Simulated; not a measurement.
# OHF, a composed functional: a self-consistent calculation at fixed positions

Program: an electronic-structure code (development build), plane waves with its own PAW datasets. The system is an isolated atom, molecule or cluster in a periodic box.

## Input

Lengths are in Å, energies in eV and positions fractional. Keys for the starting density, mixing and convergence are left out.

```yaml
crystal:
  lattice:
    - [12.770221, 0.0, 0.0]
    - [0.0, 13.147823, 0.0]
    - [0.0, 0.0, 12.866892]
  atoms:
    - { symbol: O, position: [0.508813862, 0.455127218, 0.519656037] }
    - { symbol: H, position: [0.468584856, 0.459588081, 0.465064276] }
    - { symbol: F, position: [0.531415144, 0.544872782, 0.534935724] }
kpoints:
  mp_grid: { grid: [1, 1, 1], shift: [0.0, 0.0, 0.0] }
magnetization:
  spin_polarized: false
scf:
  occupations: { method: cold, width: 0.0323 }
  lower_state_search: "off"
hamiltonian:
  pseudopotentials: { kind: paw }
  xc: { exchange: r2scan, correlation: pbesol }
basis:
  ecutwfc: 500
```

## Result

- Free energy: -1391.4347 eV per cell, -463.8116 eV per atom (its zero depends on the PAW datasets)
- Energy extrapolated to zero smearing: -1391.4347 eV per cell
- Valence electrons: 14
- k-points at the start of the run: 1
- Spin: not polarised

Electrons near each atom are the smooth valence density's integral over a sphere (radii in Å: O 0.95, H 0.66, F 0.96). The spheres may overlap, only waves up to 11 Å⁻¹ are summed, and the values aren't ionic charges.

| Atom | Electrons |
|---|---|
| O 1 | 6.39 |
| H 2 | 1.36 |
| F 3 | 7.12 |

Long-wave Fourier components of the smooth valence density, as its integral over the cell times exp(-iG·r), in electrons:

| h k l | d, Å | Re | Im |
|---|---|---|---|
| 0 1 0 | 13.148 | -13.2 | 0.04 |
| 0 0 1 | 12.867 | -13.5 | 2.14 |
| 1 0 0 | 12.770 | -13.6 | 1.58 |
| 0 1 1 | 9.196 | 12.5 | -2.04 |
| 0 1 -1 | 9.196 | 13.0 | 2.00 |
| 1 1 0 | 9.161 | 12.5 | -1.51 |
| 1 -1 0 | 9.161 | 13.1 | -1.47 |
| 1 0 1 | 9.064 | 12.8 | -3.60 |
| 1 0 -1 | 9.064 | 13.5 | 0.55 |
| 1 1 1 | 7.463 | -11.5 | 3.32 |
| 1 1 -1 | 7.463 | -12.6 | -0.45 |
| 1 -1 1 | 7.463 | -12.6 | 3.46 |
| 1 -1 -1 | 7.463 | -12.8 | -0.58 |
| 0 2 0 | 6.574 | 11.0 | -0.12 |

This state isn't known to be the ground state.
